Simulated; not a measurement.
# Cr2Br4, RPBE with spin-orbit coupling: a self-consistent calculation at fixed positions

Program: an electronic-structure code (development build), plane waves with its own PAW datasets. The cell is a known structure type with other elements put in, then strained and with its atoms displaced. It was generated, and needn't be a real material.

## Input

Lengths are in Å, energies in eV and positions fractional. Keys for the starting density, mixing and convergence are left out.

```yaml
crystal:
  lattice:
    - [3.326649, -0.026686, 0.044456]
    - [-1.686435, 2.913589, -0.040587]
    - [0.175547, -0.083713, 13.020335]
  atoms:
    - { symbol: Cr, position: [0.322585, 0.649827, 0.25134] }
    - { symbol: Cr, position: [0.635441, 0.320778, 0.76198] }
    - { symbol: Br, position: [0.345062, 0.685346, 0.622859] }
    - { symbol: Br, position: [0.647295, 0.279818, 0.117309] }
    - { symbol: Br, position: [0.317112, 0.670705, 0.889866] }
    - { symbol: Br, position: [0.651784, 0.322398, 0.37866] }
kpoints:
  mp_grid: { grid: [6, 6, 2], shift: [0.0, 0.5, 0.0] }
magnetization:
  noncollinear: true
  spin_orbit: true
scf:
  occupations: { method: fermi_dirac }
hamiltonian:
  pseudopotentials: { kind: paw_fr }
  xc: rpbe
basis:
  ecutwfc: 420
```

## Result

- Free energy: -17923.2457 eV per cell, -2987.2076 eV per atom (its zero depends on the PAW datasets)
- Energy extrapolated to zero smearing: -17923.0057 eV per cell
- Valence electrons: 56
- k-points at the start of the run: 36
- Spin: spinor wavefunctions, with every site's spin moment under 0.01 μB

Electrons near each atom are the smooth valence density's integral over a sphere (radii in Å: Cr 1.40, Br 1.40). The spheres may overlap, only waves up to 11 Å⁻¹ are summed, and the values aren't ionic charges.

| Atom | Electrons |
|---|---|
| Cr 1 | 13.21 |
| Cr 2 | 13.16 |
| Br 3 | 6.13 |
| Br 4 | 6.16 |
| Br 5 | 6.18 |
| Br 6 | 6.18 |

Long-wave Fourier components of the smooth valence density, as its integral over the cell times exp(-iG·r), in electrons:

| h k l | d, Å | Re | Im |
|---|---|---|---|
| 0 0 1 | 13.016 | 1.37 | -0.21 |
| 0 0 2 | 6.508 | -23.1 | 1.98 |
| 0 0 3 | 4.339 | -1.09 | 0.55 |
| 0 0 4 | 3.254 | 6.50 | -2.65 |
| 1 -1 0 | 2.905 | -14.0 | -0.25 |
| 0 1 0 | 2.900 | -13.3 | -1.08 |
| 1 0 0 | 2.865 | -15.5 | -1.65 |
| 1 -1 1 | 2.853 | 9.78 | 0.26 |
| 0 1 -1 | 2.838 | -9.09 | -1.91 |
| 0 1 1 | 2.823 | 9.09 | 0.21 |
| 1 -1 -1 | 2.817 | -11.4 | -1.17 |
| 1 0 1 | 2.808 | -9.37 | -1.26 |
| 1 0 -1 | 2.789 | 8.85 | 1.88 |
| 1 -1 2 | 2.682 | 8.42 | 0.05 |

A later search on this cell and these settings reached a state 349 meV per atom lower, so the state above isn't the ground state.
